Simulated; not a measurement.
# KPd2Ga2, PBEsol: a self-consistent calculation at fixed positions

Program: an electronic-structure code (development build), plane waves with its own PAW datasets. The cell is a known structure type with other elements put in, at an estimated volume. It was generated, and needn't be a real material.

## Input

Lengths are in Å, energies in eV and positions fractional. Keys for the starting density, mixing and convergence are left out.

```yaml
crystal:
  lattice:
    - [0.0, 4.3639398, 0.0]
    - [4.3639398, 0.0, 0.0]
    - [2.1819704, 2.1819704, -5.38843602]
  atoms:
    - { symbol: K, position: [0.0, 0.0, 0.0] }
    - { symbol: Pd, position: [0.75, 0.25, 0.5], spin: 1, spin_axis: [-0.64872, -0.10685, -0.75349] }
    - { symbol: Pd, position: [0.25, 0.75, 0.5], spin: 1, spin_axis: [0.27577, -0.62749, 0.72815] }
    - { symbol: Ga, position: [0.3814, 0.3814, 0.2372] }
    - { symbol: Ga, position: [0.6186, 0.6186, 0.7628] }
kpoints:
  mp_grid: { grid: [5, 5, 4], shift: [0.0, 0.0, 0.0] }
magnetization:
  noncollinear: true
  spin_orbit: false
scf:
  occupations: { method: methfessel_paxton, width: 0.2831 }
hamiltonian:
  pseudopotentials: { kind: paw }
  xc: pbesol
basis:
  ecutwfc: 420
```

## Result

- Free energy: -22817.4200 eV per cell, -4563.4840 eV per atom (its zero depends on the PAW datasets)
- Energy extrapolated to zero smearing: -22817.4171 eV per cell
- Valence electrons: 71
- k-points at the start of the run: 33
- Spin: spinor wavefunctions, with every site's spin moment under 0.01 μB

Electrons near each atom are the smooth valence density's integral over a sphere (radii in Å: K 1.40, Pd 1.40, Ga 1.40). The spheres may overlap, only waves up to 11 Å⁻¹ are summed, and the values aren't ionic charges.

| Atom | Electrons |
|---|---|
| K 1 | 7.89 |
| Pd 2 | 17.24 |
| Pd 3 | 17.24 |
| Ga 4 | 12.11 |
| Ga 5 | 12.11 |

Long-wave Fourier components of the smooth valence density, as its integral over the cell times exp(-iG·r), in electrons:

| h k l | d, Å | Re | Im |
|---|---|---|---|
| 0 0 1 | 5.388 | -22.2 | 0.00 |
| 0 1 1 | 4.045 | -9.00 | 0.00 |
| 1 0 1 | 4.045 | -9.00 | 0.00 |
| 0 1 0 | 4.045 | -9.00 | 0.00 |
| 1 0 0 | 4.045 | -9.00 | 0.00 |
| 1 1 1 | 3.086 | -0.18 | 0.00 |
| 1 -1 0 | 3.086 | -0.18 | 0.00 |
| 0 1 2 | 2.773 | 15.3 | 0.00 |
| 0 1 -1 | 2.773 | 15.3 | 0.00 |
| 1 0 2 | 2.773 | 15.3 | 0.00 |
| 1 0 -1 | 2.773 | 15.3 | 0.00 |
| 0 0 2 | 2.694 | 8.87 | 0.00 |
| 1 1 2 | 2.678 | 26.9 | 0.00 |
| 1 1 0 | 2.678 | 26.9 | 0.00 |

This state isn't known to be the ground state.
